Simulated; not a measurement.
# Sr4Ge2Se8, r2SCAN: a self-consistent calculation at fixed positions

Program: an electronic-structure code (development build), plane waves with its own PAW datasets. The cell is a known structure type with other elements put in, at an estimated volume. It was generated, and needn't be a real material.

## Input

Lengths are in Å, energies in eV and positions fractional. Keys for the starting density, mixing and convergence are left out.

```yaml
crystal:
  lattice:
    - [6.930858, 0.0, 0.0]
    - [0.0, 7.027948, 0.0]
    - [-2.979215, 0.0, 8.586484]
  atoms:
    - { symbol: Sr, position: [0.2854, 0.25, 0.07688] }
    - { symbol: Sr, position: [0.7146, 0.75, 0.92312] }
    - { symbol: Sr, position: [0.21266, 0.25, 0.5458] }
    - { symbol: Sr, position: [0.78734, 0.75, 0.4542] }
    - { symbol: Ge, position: [0.79291, 0.25, 0.71097] }
    - { symbol: Ge, position: [0.20709, 0.75, 0.28903] }
    - { symbol: Se, position: [0.63161, 0.25, 0.44204] }
    - { symbol: Se, position: [0.36839, 0.75, 0.55796] }
    - { symbol: Se, position: [0.98951, 0.49117, 0.22706] }
    - { symbol: Se, position: [0.01049, 0.99117, 0.77294] }
    - { symbol: Se, position: [0.01049, 0.50883, 0.77294] }
    - { symbol: Se, position: [0.98951, 0.00883, 0.22706] }
    - { symbol: Se, position: [0.5857, 0.25, 0.86643] }
    - { symbol: Se, position: [0.4143, 0.75, 0.13357] }
kpoints:
  mp_grid: { grid: [3, 3, 2], shift: [0.0, 0.0, 0.0] }
magnetization:
  spin_polarized: false
scf:
  occupations: { method: cold, width: 0.0168 }
  lower_state_search: "off"
hamiltonian:
  pseudopotentials: { kind: paw }
  xc: r2scan
basis:
  ecutwfc: 500
```

## Result

- Free energy: -66671.7869 eV per cell, -4762.2705 eV per atom (its zero depends on the PAW datasets)
- Energy extrapolated to zero smearing: -66671.7869 eV per cell
- Valence electrons: 196
- k-points at the start of the run: 8
- Spin: not polarised

Electrons near each atom are the smooth valence density's integral over a sphere (radii in Å: Sr 1.40, Ge 1.40, Se 1.40). The spheres may overlap, only waves up to 11 Å⁻¹ are summed, and the values aren't ionic charges.

| Atom | Electrons |
|---|---|
| Sr 1 | 7.90 |
| Sr 2 | 7.90 |
| Sr 3 | 7.94 |
| Sr 4 | 7.94 |
| Ge 5 | 13.29 |
| Ge 6 | 13.29 |
| Se 7 | 15.07 |
| Se 8 | 15.07 |
| Se 9 | 15.14 |
| Se 10 | 15.14 |
| Se 11 | 15.14 |
| Se 12 | 15.14 |
| Se 13 | 15.10 |
| Se 14 | 15.10 |

Long-wave Fourier components of the smooth valence density, as its integral over the cell times exp(-iG·r), in electrons:

| h k l | d, Å | Re | Im |
|---|---|---|---|
| 0 0 1 | 8.586 | -7.11 | 0.00 |
| 1 0 0 | 6.548 | 20.5 | 0.00 |
| 1 0 -1 | 6.296 | 27.8 | 0.00 |
| 0 1 1 | 5.439 | 28.8 | 0.00 |
| 0 1 -1 | 5.439 | -28.8 | 0.00 |
| 1 1 0 | 4.791 | 30.0 | 0.00 |
| 1 -1 0 | 4.791 | -30.0 | 0.00 |
| 1 1 -1 | 4.689 | -8.19 | 0.00 |
| 1 -1 -1 | 4.689 | 8.19 | 0.00 |
| 1 0 1 | 4.539 | -21.0 | 0.00 |
| 0 0 2 | 4.293 | -35.5 | 0.00 |
| 1 0 -2 | 4.293 | -33.5 | 0.00 |
| 1 1 1 | 3.813 | -18.1 | 0.00 |
| 1 -1 1 | 3.813 | 18.1 | 0.00 |

This state isn't known to be the ground state.
